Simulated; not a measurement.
# Ta4Sb8Co4, PBE: a self-consistent calculation at fixed positions

Program: an electronic-structure code (development build), plane waves with its own PAW datasets. The cell is disordered. It was generated, and needn't be a real material.

## Input

Lengths are in Å, energies in eV and positions fractional. Keys for the starting density, mixing and convergence are left out.

```yaml
crystal:
  lattice:
    - [6.338117, 0.095171, -0.130913]
    - [-0.320064, 7.625012, -0.669449]
    - [-0.806608, 0.079407, 7.369723]
  atoms:
    - { symbol: Ta, position: [0.970527, 0.950944, 0.236092] }
    - { symbol: Ta, position: [0.251558, 0.393336, 0.819517] }
    - { symbol: Ta, position: [0.02147, 0.674543, 0.576919] }
    - { symbol: Ta, position: [0.079137, 0.498201, 0.189001] }
    - { symbol: Sb, position: [0.583728, 0.116541, 0.843825] }
    - { symbol: Sb, position: [0.631097, 0.562169, 0.046718] }
    - { symbol: Sb, position: [0.596382, 0.057502, 0.425473] }
    - { symbol: Sb, position: [0.971572, 0.27654, 0.476176] }
    - { symbol: Sb, position: [0.060087, 0.039972, 0.738531] }
    - { symbol: Sb, position: [0.27337, 0.813684, 0.967608] }
    - { symbol: Sb, position: [0.501861, 0.640736, 0.641542] }
    - { symbol: Sb, position: [0.328896, 0.160007, 0.124498] }
    - { symbol: Co, position: [0.439409, 0.736279, 0.301962] }
    - { symbol: Co, position: [0.804059, 0.815015, 0.873166] }
    - { symbol: Co, position: [0.790241, 0.407097, 0.760891] }
    - { symbol: Co, position: [0.587289, 0.395584, 0.34825] }
kpoints:
  mp_grid: { grid: [3, 3, 3], shift: [0.0, 0.0, 0.0] }
magnetization:
  spin_polarized: false
scf:
  occupations: { method: fermi_dirac }
  lower_state_search: "off"
hamiltonian:
  pseudopotentials: { kind: paw }
  xc: pbe
basis:
  ecutwfc: 420
```

## Result

- Free energy: -112099.4947 eV per cell, -7006.2184 eV per atom (its zero depends on the PAW datasets)
- Energy extrapolated to zero smearing: -112099.2055 eV per cell
- Valence electrons: 240
- k-points at the start of the run: 14
- Spin: not polarised

Electrons near each atom are the smooth valence density's integral over a sphere (radii in Å: Ta 1.40, Sb 1.40, Co 1.39). The spheres may overlap, only waves up to 11 Å⁻¹ are summed, and the values aren't ionic charges.

| Atom | Electrons |
|---|---|
| Ta 1 | 10.79 |
| Ta 2 | 11.01 |
| Ta 3 | 10.82 |
| Ta 4 | 10.78 |
| Sb 5 | 13.11 |
| Sb 6 | 13.21 |
| Sb 7 | 13.18 |
| Sb 8 | 13.30 |
| Sb 9 | 13.23 |
| Sb 10 | 13.22 |
| Sb 11 | 13.18 |
| Sb 12 | 13.29 |
| Co 13 | 16.45 |
| Co 14 | 16.53 |
| Co 15 | 16.48 |
| Co 16 | 16.40 |

Long-wave Fourier components of the smooth valence density, as its integral over the cell times exp(-iG·r), in electrons:

| h k l | d, Å | Re | Im |
|---|---|---|---|
| 0 1 0 | 7.637 | -11.0 | 4.70 |
| 0 0 1 | 7.331 | 6.17 | 9.23 |
| 1 0 0 | 6.283 | -14.9 | 13.8 |
| 0 1 -1 | 5.500 | 7.79 | 11.8 |
| 1 0 -1 | 5.114 | 12.1 | -31.8 |
| 0 1 1 | 5.100 | 8.11 | 14.3 |
| 1 -1 0 | 4.937 | 3.86 | -4.63 |
| 1 1 0 | 4.772 | 15.4 | -15.0 |
| 1 0 1 | 4.489 | -20.0 | 8.88 |
| 1 1 -1 | 4.298 | -13.8 | 9.78 |
| 1 -1 -1 | 4.202 | 14.6 | -23.4 |
| 1 -1 1 | 3.995 | 19.9 | -14.2 |
| 0 2 0 | 3.818 | -0.38 | 1.93 |
| 1 1 1 | 3.755 | -17.1 | 0.24 |

This state isn't known to be the ground state.
